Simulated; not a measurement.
# NdBi, PBE: a self-consistent calculation at fixed positions

Program: an electronic-structure code (development build), plane waves with its own PAW datasets. The cell is a known structure type with other elements put in, at an estimated volume. It was generated, and needn't be a real material.

## Input

Lengths are in Å, energies in eV and positions fractional. Keys for the starting density, mixing and convergence are left out.

```yaml
crystal:
  lattice:
    - [0.0, 3.267525, 3.267525]
    - [3.267525, 0.0, 3.267525]
    - [3.267525, 3.267525, 0.0]
  atoms:
    - { symbol: Nd, position: [0.0, 0.0, 0.0] }
    - { symbol: Bi, position: [0.5, 0.5, 0.5] }
kpoints:
  mp_grid: { grid: [5, 5, 5], shift: [0.0, 0.0, 0.0] }
magnetization:
  spin_polarized: false
scf:
  occupations: { method: fermi_dirac }
  lower_state_search: "off"
hamiltonian:
  pseudopotentials: { kind: paw }
  xc: pbe
basis:
  ecutwfc: 420
```

## Result

- Free energy: -19727.6915 eV per cell, -9863.8458 eV per atom (its zero depends on the PAW datasets)
- Energy extrapolated to zero smearing: -19727.3542 eV per cell
- Valence electrons: 29
- k-points at the start of the run: 10
- Spin: not polarised

Electrons near each atom are the smooth valence density's integral over a sphere (radii in Å: Nd 1.40, Bi 1.40). The spheres may overlap, only waves up to 11 Å⁻¹ are summed, and the values aren't ionic charges.

| Atom | Electrons |
|---|---|
| Nd 1 | 11.47 |
| Bi 2 | 13.02 |

Long-wave Fourier components of the smooth valence density, as its integral over the cell times exp(-iG·r), in electrons:

| h k l | d, Å | Re | Im |
|---|---|---|---|
| 0 1 0 | 3.773 | -1.53 | 0.00 |
| 1 0 0 | 3.773 | -1.53 | 0.00 |
| 1 1 1 | 3.773 | -1.53 | 0.00 |
| 0 0 1 | 3.773 | -1.53 | 0.00 |
| 1 1 0 | 3.268 | 15.8 | 0.00 |
| 0 1 1 | 3.268 | 15.8 | 0.00 |
| 1 0 1 | 3.268 | 15.8 | 0.00 |
| 1 -1 0 | 2.311 | 9.95 | 0.00 |
| 1 2 1 | 2.311 | 9.95 | 0.00 |
| 2 1 1 | 2.311 | 9.95 | 0.00 |
| 0 1 -1 | 2.311 | 9.95 | 0.00 |
| 1 0 -1 | 2.311 | 9.95 | 0.00 |
| 1 1 2 | 2.311 | 9.95 | 0.00 |
| 0 2 1 | 1.970 | -1.04 | 0.00 |

This state isn't known to be the ground state.
